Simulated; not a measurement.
# Sn2Zr2F12, a composed functional: a self-consistent calculation at fixed positions

Program: an electronic-structure code (development build), plane waves with its own PAW datasets. The cell is strained, with displaced atoms. It was generated, and needn't be a real material.

## Input

Lengths are in Å, energies in eV and positions fractional. Keys for the starting density, mixing and convergence are left out.

```yaml
crystal:
  lattice:
    - [6.652005, 0.062255, -0.021893]
    - [0.049435, 5.253794, 0.071498]
    - [-2.909417, 0.059802, 6.630754]
  atoms:
    - { symbol: Sn, position: [0.754411, 0.021001, 0.2495] }
    - { symbol: Sn, position: [0.241315, 0.996576, 0.725586] }
    - { symbol: Zr, position: [0.758473, 0.491726, 0.754053] }
    - { symbol: Zr, position: [0.25694, 0.511812, 0.254646] }
    - { symbol: F, position: [0.683048, 0.208896, 0.916187] }
    - { symbol: F, position: [0.827056, 0.202043, 0.583261] }
    - { symbol: F, position: [0.323872, 0.779076, 0.080408] }
    - { symbol: F, position: [0.188624, 0.777962, 0.418127] }
    - { symbol: F, position: [0.920805, 0.686179, 0.044309] }
    - { symbol: F, position: [0.578278, 0.68753, 0.454543] }
    - { symbol: F, position: [0.083251, 0.315567, 0.965288] }
    - { symbol: F, position: [0.42293, 0.324018, 0.532808] }
    - { symbol: F, position: [0.503974, 0.673001, 0.808998] }
    - { symbol: F, position: [0.988164, 0.685746, 0.683428] }
    - { symbol: F, position: [0.504726, 0.290819, 0.20844] }
    - { symbol: F, position: [0.008391, 0.316246, 0.305391] }
kpoints:
  mp_grid: { grid: [3, 4, 3], shift: [0.5, 0.0, 0.5] }
magnetization:
  spin_polarized: false
scf:
  occupations: { method: gaussian, width: 0.2781 }
  lower_state_search: "off"
hamiltonian:
  pseudopotentials: { kind: paw }
  xc: { exchange: r2scan, correlation: pbesol }
basis:
  ecutwfc: 500
```

## Result

- Free energy: -30254.5924 eV per cell, -1890.9120 eV per atom (its zero depends on the PAW datasets)
- Energy extrapolated to zero smearing: -30254.5924 eV per cell
- Valence electrons: 136
- k-points at the start of the run: 19
- Spin: not polarised

Electrons near each atom are the smooth valence density's integral over a sphere (radii in Å: Sn 1.40, Zr 1.40, F 0.96). The spheres may overlap, only waves up to 11 Å⁻¹ are summed, and the values aren't ionic charges.

| Atom | Electrons |
|---|---|
| Sn 1 | 11.93 |
| Sn 2 | 11.78 |
| Zr 3 | 9.87 |
| Zr 4 | 10.05 |
| F 5 | 6.76 |
| F 6 | 6.75 |
| F 7 | 6.76 |
| F 8 | 6.78 |
| F 9 | 6.76 |
| F 10 | 6.77 |
| F 11 | 6.77 |
| F 12 | 6.79 |
| F 13 | 6.76 |
| F 14 | 6.77 |
| F 15 | 6.79 |
| F 16 | 6.77 |

Long-wave Fourier components of the smooth valence density, as its integral over the cell times exp(-iG·r), in electrons:

| h k l | d, Å | Re | Im |
|---|---|---|---|
| 0 0 1 | 6.619 | -2.63 | -1.34 |
| 1 0 0 | 6.081 | 0.81 | 0.29 |
| 1 0 -1 | 5.799 | 8.72 | 0.72 |
| 0 1 0 | 5.252 | -10.1 | -0.94 |
| 0 1 1 | 4.169 | -5.32 | -0.39 |
| 0 1 -1 | 4.061 | 3.30 | 0.11 |
| 1 1 0 | 4.031 | 13.2 | 0.78 |
| 1 -1 0 | 3.921 | -11.8 | 1.49 |
| 1 1 -1 | 3.899 | -37.7 | 0.46 |
| 1 -1 -1 | 3.886 | -37.1 | -0.85 |
| 1 0 1 | 3.780 | -0.58 | 3.36 |
| 1 0 -2 | 3.579 | 1.96 | 1.89 |
| 2 0 -1 | 3.320 | 0.24 | -0.26 |
| 0 0 2 | 3.310 | -14.9 | -1.23 |

This state isn't known to be the ground state.
